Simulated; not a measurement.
# N10P4Li4Ca7Tl3, a composed functional: a self-consistent calculation at fixed positions

Program: an electronic-structure code (development build), plane waves with its own PAW datasets. The cell is a stack of two films. It was generated, and needn't be a real material.

## Input

Lengths are in Å, energies in eV and positions fractional. Keys for the starting density, mixing and convergence are left out.

```yaml
crystal:
  lattice:
    - [4.784084, -0.001161, -0.013589]
    - [-0.001164, 4.733978, -0.006309]
    - [-0.059209, -0.027431, 20.758301]
  atoms:
    - { symbol: "N", position: [0.381242, 0.232693, 0.139527] }
    - { symbol: "N", position: [0.873454, 0.746246, 0.300938] }
    - { symbol: "N", position: [0.459731, 0.813913, 0.058249] }
    - { symbol: "N", position: [0.962263, 0.316912, 0.223287] }
    - { symbol: "N", position: [0.866414, 0.898744, 0.140665] }
    - { symbol: "N", position: [0.388314, 0.397872, 0.301495] }
    - { symbol: "N", position: [0.795043, 0.326539, 0.061108] }
    - { symbol: "N", position: [0.299532, 0.818423, 0.219562] }
    - { symbol: P, position: [0.628219, 0.575063, 0.01883] }
    - { symbol: P, position: [0.136026, 0.069175, 0.183085] }
    - { symbol: P, position: [0.622549, 0.074823, 0.102305] }
    - { symbol: P, position: [0.124615, 0.573505, 0.263793] }
    - { symbol: Li, position: [0.124843, 0.066693, 0.022758] }
    - { symbol: Li, position: [0.626986, 0.57704, 0.182906] }
    - { symbol: Li, position: [0.129216, 0.564996, 0.099358] }
    - { symbol: Li, position: [0.6244, 0.075362, 0.264741] }
    - { symbol: Ca, position: [0.194121, 0.047648, 0.908721] }
    - { symbol: "N", position: [0.207466, 0.055413, 0.777455] }
    - { symbol: "N", position: [0.207928, 0.551363, 0.398858] }
    - { symbol: Ca, position: [0.206287, 0.045718, 0.395232] }
    - { symbol: Ca, position: [0.218982, 0.552508, 0.77883] }
    - { symbol: Ca, position: [0.198941, 0.046169, 0.651472] }
    - { symbol: Ca, position: [0.213979, 0.555304, 0.518335] }
    - { symbol: Tl, position: [0.720003, 0.04024, 0.532677] }
    - { symbol: Tl, position: [0.707209, 0.538039, 0.646644] }
    - { symbol: Tl, position: [0.716518, 0.551085, 0.905594] }
    - { symbol: Ca, position: [0.704665, 0.033499, 0.777604] }
    - { symbol: Ca, position: [0.705194, 0.53693, 0.390955] }
kpoints:
  mp_grid: { grid: [4, 4, 1], shift: [0.0, 0.5, 0.0] }
magnetization:
  spin_polarized: false
scf:
  occupations: { method: fermi_dirac }
  lower_state_search: "off"
hamiltonian:
  pseudopotentials: { kind: paw }
  xc: { exchange: r2scan, correlation: pbesol }
basis:
  ecutwfc: 500
```

## Result

- Free energy: -54937.6099 eV per cell, -1962.0575 eV per atom (its zero depends on the PAW datasets)
- Energy extrapolated to zero smearing: -54937.4633 eV per cell
- Valence electrons: 191
- k-points at the start of the run: 8
- Spin: not polarised

Electrons near each atom are the smooth valence density's integral over a sphere (radii in Å: N 1.02, P 1.39, Li 1.40, Ca 1.40, Tl 1.40). The spheres may overlap, only waves up to 11 Å⁻¹ are summed, and the values aren't ionic charges.

| Atom | Electrons |
|---|---|
| N 1 | 5.43 |
| N 2 | 5.02 |
| N 3 | 5.32 |
| N 4 | 5.32 |
| N 5 | 5.28 |
| N 6 | 4.86 |
| N 7 | 5.29 |
| N 8 | 5.36 |
| P 9 | 6.07 |
| P 10 | 7.27 |
| P 11 | 7.53 |
| P 12 | 7.22 |
| Li 13 | 2.79 |
| Li 14 | 3.11 |
| Li 15 | 3.08 |
| Li 16 | 3.14 |
| Ca 17 | 8.38 |
| N 18 | 4.79 |
| N 19 | 4.70 |
| Ca 20 | 8.50 |
| Ca 21 | 8.54 |
| Ca 22 | 8.40 |
| Ca 23 | 8.41 |
| Tl 24 | 11.34 |
| Tl 25 | 11.35 |
| Tl 26 | 11.49 |
| Ca 27 | 8.52 |
| Ca 28 | 8.65 |

Long-wave Fourier components of the smooth valence density, as its integral over the cell times exp(-iG·r), in electrons:

| h k l | d, Å | Re | Im |
|---|---|---|---|
| 0 0 1 | 20.758 | -1.19 | -7.66 |
| 0 0 2 | 10.379 | -8.76 | -3.59 |
| 0 0 3 | 6.919 | -6.19 | -2.98 |
| 0 0 4 | 5.189 | -9.26 | -2.37 |
| 1 0 0 | 4.784 | 0.87 | -0.65 |
| 0 1 0 | 4.734 | -2.21 | 2.05 |
| 1 0 -1 | 4.668 | 1.03 | 6.38 |
| 1 0 1 | 4.656 | -7.93 | 2.18 |
| 0 1 -1 | 4.618 | 3.82 | -7.17 |
| 0 1 1 | 4.613 | 6.25 | 3.50 |
| 1 0 -2 | 4.354 | -14.5 | 6.95 |
| 1 0 2 | 4.335 | 2.75 | 14.4 |
| 0 1 -2 | 4.311 | 2.63 | 12.0 |
| 0 1 2 | 4.303 | -7.02 | -10.6 |

This state isn't known to be the ground state.
